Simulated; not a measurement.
# Ge4TeFe6, PBE: a self-consistent calculation at fixed positions

Program: an electronic-structure code (development build), plane waves with its own PAW datasets. The cell is a known structure type with other elements put in, at an estimated volume. It was generated, and needn't be a real material.

## Input

Lengths are in Å, energies in eV and positions fractional. Keys for the starting density, mixing and convergence are left out.

```yaml
crystal:
  lattice:
    - [5.232597, 0.0, 0.0]
    - [-2.616298, 4.531564, 0.0]
    - [0.0, -3.021039, 6.797013]
  atoms:
    - { symbol: Ge, position: [0.333, 0.666, 0.999] }
    - { symbol: Ge, position: [0.667, 0.334, 0.001] }
    - { symbol: Te, position: [0.0, 0.0, 0.0] }
    - { symbol: Fe, position: [0.603, 0.706, 0.309] }
    - { symbol: Fe, position: [0.603, 0.206, 0.309] }
    - { symbol: Fe, position: [0.103, 0.706, 0.309] }
    - { symbol: Fe, position: [0.397, 0.294, 0.691] }
    - { symbol: Fe, position: [0.897, 0.294, 0.691] }
    - { symbol: Fe, position: [0.397, 0.794, 0.691] }
    - { symbol: Ge, position: [0.126, 0.252, 0.378] }
    - { symbol: Ge, position: [0.874, 0.748, 0.622] }
kpoints:
  mp_grid: { grid: [4, 4, 3], shift: [0.0, 0.5, 0.0] }
magnetization:
  spin_polarized: false
scf:
  occupations: { method: fermi_dirac, width: 0.0909 }
  lower_state_search: "off"
hamiltonian:
  pseudopotentials: { kind: paw }
  xc: pbe
basis:
  ecutwfc: 420
```

## Result

- Free energy: -51037.3826 eV per cell, -4639.7621 eV per atom (its zero depends on the PAW datasets)
- Energy extrapolated to zero smearing: -51036.9919 eV per cell
- Valence electrons: 168
- k-points at the start of the run: 16
- Spin: not polarised

Electrons near each atom are the smooth valence density's integral over a sphere (radii in Å: Ge 1.40, Te 1.40, Fe 1.40). The spheres may overlap, only waves up to 11 Å⁻¹ are summed, and the values aren't ionic charges.

| Atom | Electrons |
|---|---|
| Ge 1 | 13.06 |
| Ge 2 | 13.06 |
| Te 3 | 14.06 |
| Fe 4 | 15.73 |
| Fe 5 | 15.73 |
| Fe 6 | 15.73 |
| Fe 7 | 15.73 |
| Fe 8 | 15.73 |
| Fe 9 | 15.73 |
| Ge 10 | 13.15 |
| Ge 11 | 13.15 |

Long-wave Fourier components of the smooth valence density, as its integral over the cell times exp(-iG·r), in electrons:

| h k l | d, Å | Re | Im |
|---|---|---|---|
| 0 0 1 | 6.797 | -11.1 | 0.00 |
| 0 1 -1 | 4.424 | -4.87 | 0.00 |
| 1 -1 0 | 4.424 | -4.87 | 0.00 |
| 1 0 0 | 4.424 | -4.87 | 0.00 |
| 1 -1 1 | 4.141 | -7.17 | 0.00 |
| 0 1 0 | 4.141 | -7.17 | 0.00 |
| 1 0 -1 | 4.141 | -7.17 | 0.00 |
| 0 0 2 | 3.398 | -22.5 | 0.00 |
| 0 1 -2 | 3.387 | 0.36 | 0.00 |
| 1 -1 -1 | 3.387 | 0.36 | 0.00 |
| 1 0 1 | 3.387 | 0.36 | 0.00 |
| 1 -1 2 | 3.031 | 9.19 | 0.00 |
| 0 1 1 | 3.031 | 9.18 | 0.00 |
| 1 0 -2 | 3.031 | 9.19 | 0.00 |

This state isn't known to be the ground state.
